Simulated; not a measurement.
# B2La5N6, a composed functional: a self-consistent calculation at fixed positions

Program: an electronic-structure code (development build), plane waves with its own PAW datasets. The cell is disordered. It was generated, and needn't be a real material.

## Input

Lengths are in Å, energies in eV and positions fractional. Keys for the starting density, mixing and convergence are left out.

```yaml
crystal:
  lattice:
    - [6.265972, -0.111547, 0.564552]
    - [0.51205, 6.698145, 0.644206]
    - [0.428724, 0.947057, 5.218748]
  atoms:
    - { symbol: B, position: [0.457165, 0.918089, 0.615578] }
    - { symbol: B, position: [0.25521, 0.53653, 0.855153] }
    - { symbol: La, position: [0.962379, 0.059402, 0.792103] }
    - { symbol: La, position: [0.433439, 0.716544, 0.273498] }
    - { symbol: La, position: [0.951852, 0.5966, 0.212478] }
    - { symbol: La, position: [0.313321, 0.215803, 0.249232] }
    - { symbol: "N", position: [0.600422, 0.184121, 0.668489] }
    - { symbol: "N", position: [0.075348, 0.492401, 0.653651] }
    - { symbol: "N", position: [0.727212, 0.912759, 0.437939] }
    - { symbol: "N", position: [0.091252, 0.929086, 0.231295] }
    - { symbol: La, position: [0.66687, 0.506964, 0.800181] }
    - { symbol: "N", position: [0.39783, 0.363876, 0.603148] }
    - { symbol: "N", position: [0.115925, 0.757479, 0.616785] }
kpoints:
  mp_grid: { grid: [3, 3, 4], shift: [0.0, 0.0, 0.5] }
magnetization:
  spin_polarized: false
scf:
  occupations: { method: fermi_dirac }
  lower_state_search: "off"
hamiltonian:
  pseudopotentials: { kind: paw }
  xc: { exchange: b88, correlation: lyp }
basis:
  ecutwfc: 420
```

## Result

- Free energy: -33962.5380 eV per cell, -2612.5029 eV per atom (its zero depends on the PAW datasets)
- Energy extrapolated to zero smearing: -33962.4008 eV per cell
- Valence electrons: 91
- k-points at the start of the run: 18
- Spin: not polarised

Electrons near each atom are the smooth valence density's integral over a sphere (radii in Å: B 1.15, La 1.40, N 1.02). The spheres may overlap, only waves up to 11 Å⁻¹ are summed, and the values aren't ionic charges.

| Atom | Electrons |
|---|---|
| B 1 | 2.56 |
| B 2 | 2.83 |
| La 3 | 8.28 |
| La 4 | 8.47 |
| La 5 | 8.51 |
| La 6 | 8.43 |
| N 7 | 4.63 |
| N 8 | 4.77 |
| N 9 | 4.56 |
| N 10 | 4.71 |
| La 11 | 8.53 |
| N 12 | 4.74 |
| N 13 | 4.63 |

Long-wave Fourier components of the smooth valence density, as its integral over the cell times exp(-iG·r), in electrons:

| h k l | d, Å | Re | Im |
|---|---|---|---|
| 0 1 0 | 6.484 | -5.17 | 5.21 |
| 1 0 0 | 6.205 | 1.82 | -5.72 |
| 0 0 1 | 5.054 | -10.5 | 2.40 |
| 0 1 1 | 4.638 | 6.65 | -5.70 |
| 1 1 0 | 4.533 | 1.72 | 7.29 |
| 1 -1 0 | 4.434 | 4.73 | -5.73 |
| 1 0 1 | 4.250 | -4.13 | 2.40 |
| 1 1 1 | 4.029 | -0.84 | 3.01 |
| 1 0 -1 | 3.654 | 12.2 | 1.03 |
| 0 1 -1 | 3.549 | -11.2 | 3.23 |
| 1 -1 -1 | 3.465 | 5.00 | -0.09 |
| 0 2 0 | 3.242 | 4.65 | -3.20 |
| 1 -1 1 | 3.216 | 1.92 | -4.81 |
| 0 2 1 | 3.141 | 3.26 | 2.90 |

This state isn't known to be the ground state.
